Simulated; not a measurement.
# Ga7Hf4, a composed functional: a self-consistent calculation at fixed positions

Program: an electronic-structure code (development build), plane waves with its own PAW datasets. The cell is a crystal's, with a point defect. It was generated, and needn't be a real material.

## Input

Lengths are in Å, energies in eV and positions fractional. Keys for the starting density, mixing and convergence are left out.

```yaml
crystal:
  lattice:
    - [-0.021829, 4.019228, 0.019682]
    - [3.971865, -0.021829, -0.037936]
    - [2.094311, 1.936808, -12.787497]
  atoms:
    - { symbol: Ga, position: [0.247368, 0.264334, 0.482231] }
    - { symbol: Ga, position: [0.481068, 0.011426, 0.000558] }
    - { symbol: Ga, position: [0.750941, 0.721825, 0.503774] }
    - { symbol: Ga, position: [0.413287, 0.466829, 0.174001] }
    - { symbol: Ga, position: [0.150607, 0.660412, 0.679297] }
    - { symbol: Ga, position: [0.343252, 0.858183, 0.318242] }
    - { symbol: Ga, position: [0.568897, 0.588149, 0.825037] }
    - { symbol: Hf, position: [0.034596, 0.063788, 0.860472] }
    - { symbol: Hf, position: [0.83679, 0.307836, 0.337629] }
    - { symbol: Hf, position: [0.721782, 0.191285, 0.651445] }
    - { symbol: Hf, position: [0.911977, 0.941408, 0.151759] }
kpoints:
  mp_grid: { grid: [5, 5, 2], shift: [0.0, 0.0, 0.0] }
magnetization:
  spin_polarized: false
scf:
  occupations: { method: fermi_dirac }
  lower_state_search: "off"
hamiltonian:
  pseudopotentials: { kind: paw }
  xc: { exchange: r2scan, correlation: pbesol }
basis:
  ecutwfc: 500
```

## Result

- Free energy: -89551.4425 eV per cell, -8141.0402 eV per atom (its zero depends on the PAW datasets)
- Energy extrapolated to zero smearing: -89551.3785 eV per cell
- Valence electrons: 195
- k-points at the start of the run: 26
- Spin: not polarised

Electrons near each atom are the smooth valence density's integral over a sphere (radii in Å: Ga 1.40, Hf 1.40). The spheres may overlap, only waves up to 11 Å⁻¹ are summed, and the values aren't ionic charges.

| Atom | Electrons |
|---|---|
| Ga 1 | 12.16 |
| Ga 2 | 12.17 |
| Ga 3 | 12.18 |
| Ga 4 | 12.29 |
| Ga 5 | 12.22 |
| Ga 6 | 12.29 |
| Ga 7 | 12.21 |
| Hf 8 | 23.89 |
| Hf 9 | 24.06 |
| Hf 10 | 24.04 |
| Hf 11 | 23.93 |

Long-wave Fourier components of the smooth valence density, as its integral over the cell times exp(-iG·r), in electrons:

| h k l | d, Å | Re | Im |
|---|---|---|---|
| 0 0 1 | 12.776 | -8.79 | -3.34 |
| 0 0 2 | 6.388 | -24.1 | 1.32 |
| 0 0 3 | 4.259 | -7.83 | 6.12 |
| 1 0 0 | 3.976 | 15.9 | 24.3 |
| 1 0 1 | 3.964 | 0.21 | -12.4 |
| 0 1 1 | 3.935 | 28.9 | 14.9 |
| 0 1 0 | 3.913 | 27.1 | -19.1 |
| 1 0 -1 | 3.648 | -0.27 | -11.0 |
| 0 1 2 | 3.625 | 19.4 | -2.18 |
| 1 0 2 | 3.621 | 0.11 | 0.04 |
| 0 1 -1 | 3.574 | 22.9 | 12.0 |
| 0 0 4 | 3.194 | -37.9 | 4.21 |
| 1 0 -2 | 3.174 | -22.0 | -11.3 |
| 0 1 3 | 3.165 | 4.72 | -13.6 |

This state isn't known to be the ground state.
